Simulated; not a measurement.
# NaO2Ti, a composed functional: a self-consistent calculation at fixed positions

Program: an electronic-structure code (development build), plane waves with its own PAW datasets. The cell is a known structure type with other elements put in, at an estimated volume. It was generated, and needn't be a real material.

## Input

Lengths are in Å, energies in eV and positions fractional. Keys for the starting density, mixing and convergence are left out.

```yaml
crystal:
  lattice:
    - [0.0, 2.80437868, 0.0]
    - [3.24145914, -1.40218934, 0.0]
    - [-0.05489573, 1.40218934, -5.35252102]
  atoms:
    - { symbol: Na, position: [0.5, 0.5, 0.5] }
    - { symbol: O, position: [0.3334, 0.8895, 0.2227] }
    - { symbol: O, position: [0.6666, 0.1105, 0.7773] }
    - { symbol: Ti, position: [0.0, 0.0, 0.0] }
kpoints:
  mp_grid: { grid: [7, 6, 4], shift: [0.5, 0.5, 0.0] }
magnetization:
  spin_polarized: false
scf:
  occupations: { method: gaussian, width: 0.0619 }
  lower_state_search: "off"
hamiltonian:
  pseudopotentials: { kind: paw }
  xc:
    exchange: { pbe: { weight: 1.0, kappa: 0.806, mu: 0.2186 } }
    correlation: pbesol
basis:
  ecutwfc: 420
```

## Result

- Free energy: -5132.5355 eV per cell, -1283.1339 eV per atom (its zero depends on the PAW datasets)
- Energy extrapolated to zero smearing: -5132.5335 eV per cell
- Valence electrons: 33
- k-points at the start of the run: 84
- Spin: not polarised

Electrons near each atom are the smooth valence density's integral over a sphere (radii in Å: Na 1.40, O 0.95, Ti 1.40). The spheres may overlap, only waves up to 11 Å⁻¹ are summed, and the values aren't ionic charges.

| Atom | Electrons |
|---|---|
| Na 1 | 8.43 |
| O 2 | 5.77 |
| O 3 | 5.77 |
| Ti 4 | 12.14 |

Long-wave Fourier components of the smooth valence density, as its integral over the cell times exp(-iG·r), in electrons:

| h k l | d, Å | Re | Im |
|---|---|---|---|
| 0 0 1 | 5.353 | 3.85 | 0.00 |
| 0 1 0 | 3.241 | 8.09 | 0.00 |
| 0 1 -1 | 2.785 | 8.92 | 0.00 |
| 0 1 1 | 2.760 | 19.7 | 0.00 |
| 0 0 2 | 2.676 | 5.08 | 0.00 |
| 1 0 0 | 2.505 | -3.93 | 0.00 |
| 1 -1 1 | 2.505 | -3.93 | 0.00 |
| 1 0 1 | 2.500 | 4.96 | 0.00 |
| 1 -1 0 | 2.500 | 4.96 | 0.00 |
| 1 0 -1 | 2.091 | 15.6 | 0.00 |
| 1 -1 2 | 2.091 | 15.6 | 0.00 |
| 1 0 2 | 2.083 | 0.74 | 0.00 |
| 1 -1 -1 | 2.083 | 0.74 | 0.00 |
| 0 1 -2 | 2.074 | -6.37 | 0.00 |

This state isn't known to be the ground state.
